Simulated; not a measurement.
# Zn6Mo2N7, PBE: a self-consistent calculation at fixed positions

Program: an electronic-structure code (development build), plane waves with its own PAW datasets. The cell is a crystal's, with a point defect. It was generated, and needn't be a real material.

## Input

Lengths are in Å, energies in eV and positions fractional. Keys for the starting density, mixing and convergence are left out.

```yaml
crystal:
  lattice:
    - [6.41332, -0.028405, -0.032532]
    - [-0.024606, 5.701479, -0.074915]
    - [-0.026385, -0.070141, 5.361993]
  atoms:
    - { symbol: Zn, position: [0.255873, 0.86729, 0.667037] }
    - { symbol: Zn, position: [0.233655, 0.155087, 0.151725] }
    - { symbol: Zn, position: [0.758819, 0.869239, 0.661948] }
    - { symbol: Zn, position: [0.766095, 0.169153, 0.178273] }
    - { symbol: Zn, position: [0.986186, 0.302664, 0.686012] }
    - { symbol: Zn, position: [0.512512, 0.694312, 0.173343] }
    - { symbol: Mo, position: [0.996781, 0.67746, 0.161255] }
    - { symbol: Mo, position: [0.479421, 0.341187, 0.64113] }
    - { symbol: "N", position: [0.745475, 0.851153, 0.052575] }
    - { symbol: "N", position: [0.756704, 0.182644, 0.54125] }
    - { symbol: "N", position: [0.25306, 0.850402, 0.029949] }
    - { symbol: "N", position: [0.244034, 0.16818, 0.555127] }
    - { symbol: "N", position: [0.01546, 0.296676, 0.096948] }
    - { symbol: "N", position: [0.500899, 0.700966, 0.610148] }
    - { symbol: "N", position: [0.520355, 0.340822, 0.076143] }
kpoints:
  mp_grid: { grid: [3, 3, 4], shift: [0.5, 0.0, 0.0] }
magnetization:
  spin_polarized: false
scf:
  occupations: { method: fermi_dirac }
  lower_state_search: "off"
hamiltonian:
  pseudopotentials: { kind: paw }
  xc: pbe
basis:
  ecutwfc: 420
```

## Result

- Free energy: -32508.3275 eV per cell, -2167.2218 eV per atom (its zero depends on the PAW datasets)
- Energy extrapolated to zero smearing: -32508.2311 eV per cell
- Valence electrons: 135
- k-points at the start of the run: 19
- Spin: not polarised

Electrons near each atom are the smooth valence density's integral over a sphere (radii in Å: Zn 1.40, Mo 1.40, N 1.02). The spheres may overlap, only waves up to 11 Å⁻¹ are summed, and the values aren't ionic charges.

| Atom | Electrons |
|---|---|
| Zn 1 | 12.15 |
| Zn 2 | 12.62 |
| Zn 3 | 11.76 |
| Zn 4 | 12.47 |
| Zn 5 | 11.89 |
| Zn 6 | 11.74 |
| Mo 7 | 12.59 |
| Mo 8 | 12.86 |
| N 9 | 4.96 |
| N 10 | 5.04 |
| N 11 | 4.94 |
| N 12 | 5.10 |
| N 13 | 5.10 |
| N 14 | 4.88 |
| N 15 | 4.72 |

Long-wave Fourier components of the smooth valence density, as its integral over the cell times exp(-iG·r), in electrons:

| h k l | d, Å | Re | Im |
|---|---|---|---|
| 1 0 0 | 6.413 | -1.97 | 0.70 |
| 0 1 0 | 5.700 | 11.4 | -6.45 |
| 0 0 1 | 5.360 | 3.92 | -1.92 |
| 1 -1 0 | 4.279 | 5.08 | 6.46 |
| 1 1 0 | 4.242 | 4.30 | -8.61 |
| 1 0 -1 | 4.133 | 3.42 | 2.11 |
| 1 0 1 | 4.092 | 9.22 | -3.83 |
| 0 1 -1 | 3.957 | -2.85 | 2.94 |
| 0 1 1 | 3.855 | -0.47 | 8.55 |
| 1 1 -1 | 3.369 | -4.38 | -1.91 |
| 1 -1 1 | 3.366 | -2.96 | -1.37 |
| 1 -1 -1 | 3.323 | 0.50 | -3.40 |
| 1 1 1 | 3.284 | -1.46 | 0.28 |
| 2 0 0 | 3.206 | -4.95 | 2.44 |

This state isn't known to be the ground state.
